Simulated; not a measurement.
# Co4Ho4Al2, PBE: a self-consistent calculation at fixed positions

Program: an electronic-structure code (development build), plane waves with its own PAW datasets. The cell is a known structure type with other elements put in, at an estimated volume. It was generated, and needn't be a real material.

## Input

Lengths are in Å, energies in eV and positions fractional. Keys for the starting density, mixing and convergence are left out.

```yaml
crystal:
  lattice:
    - [4.04505736, 5.42005883, 0.0]
    - [6.06758655, 2.71002891, -4.25007236]
    - [2.02252918, 8.13008774, -4.25007236]
  atoms:
    - { symbol: Co, position: [0.11535, 0.38465, 0.61535], spin: 3.0 }
    - { symbol: Co, position: [0.61535, 0.88465, 0.11535], spin: 3.0 }
    - { symbol: Co, position: [0.38465, 0.11535, 0.88465], spin: 3.0 }
    - { symbol: Co, position: [0.88465, 0.61535, 0.38465], spin: 3.0 }
    - { symbol: Ho, position: [0.34524, 0.45238, 0.95238], spin: 4.0 }
    - { symbol: Ho, position: [0.84524, 0.95238, 0.45238], spin: 4.0 }
    - { symbol: Ho, position: [0.15476, 0.04762, 0.54762], spin: 4.0 }
    - { symbol: Ho, position: [0.65476, 0.54762, 0.04762], spin: 4.0 }
    - { symbol: Al, position: [0.0, 0.0, 0.0], spin: 0.0 }
    - { symbol: Al, position: [0.5, 0.5, 0.5], spin: 0.0 }
kpoints:
  mp_grid: { grid: [5, 4, 4], shift: [0.0, 0.5, 0.5] }
magnetization:
  spin_polarized: true
scf:
  occupations: { method: fermi_dirac }
hamiltonian:
  pseudopotentials: { kind: paw }
  xc: pbe
basis:
  ecutwfc: 420
```

## Result

- Free energy: -66860.1003 eV per cell, -6686.0100 eV per atom (its zero depends on the PAW datasets)
- Energy extrapolated to zero smearing: -66859.8138 eV per cell
- Valence electrons: 158
- k-points at the start of the run: 40
- Spin: collinear
- Total spin moment of the cell: about 15.6 μB

Electrons near each atom are the smooth valence density's integral over a sphere (radii in Å: Co 1.39, Ho 1.40, Al 1.40). The spheres may overlap, only waves up to 11 Å⁻¹ are summed, and the values aren't ionic charges. The spin moments are the program's own, from other spheres that don't overlap.

| Atom | Electrons | Spin moment, μB |
|---|---|---|
| Co 1 | 16.70 | 0.27 |
| Co 2 | 16.70 | 0.27 |
| Co 3 | 16.70 | 0.27 |
| Co 4 | 16.70 | 0.27 |
| Ho 5 | 18.90 | 3.64 |
| Ho 6 | 18.90 | 3.64 |
| Ho 7 | 18.90 | 3.64 |
| Ho 8 | 18.90 | 3.64 |
| Al 9 | 2.35 | -0.02 |
| Al 10 | 2.35 | -0.02 |

Long-wave Fourier components of the smooth valence density, as its integral over the cell times exp(-iG·r), in electrons:

| h k l | d, Å | Re | Im |
|---|---|---|---|
| 1 0 1 | 4.570 | -24.0 | 0.00 |
| 1 1 2 | 4.570 | -24.0 | 0.00 |
| 0 1 1 | 4.250 | 7.01 | 0.00 |
| 1 2 1 | 3.653 | -35.4 | 0.00 |
| 1 1 0 | 3.653 | -35.3 | 0.00 |
| 0 1 -1 | 3.242 | -49.1 | 0.00 |
| 2 2 2 | 3.242 | -49.1 | 0.00 |
| 2 1 3 | 2.710 | 4.55 | 0.00 |
| 0 0 2 | 2.578 | 45.7 | 0.00 |
| 0 2 0 | 2.578 | 45.7 | 0.00 |
| 2 1 1 | 2.578 | 45.7 | 0.00 |
| 2 3 3 | 2.578 | 45.7 | 0.00 |
| 1 2 3 | 2.511 | 31.6 | 0.00 |
| 1 -1 0 | 2.511 | 31.6 | 0.00 |

This state isn't known to be the ground state. An open f shell has many self-consistent states, and a run often ends in a higher one.
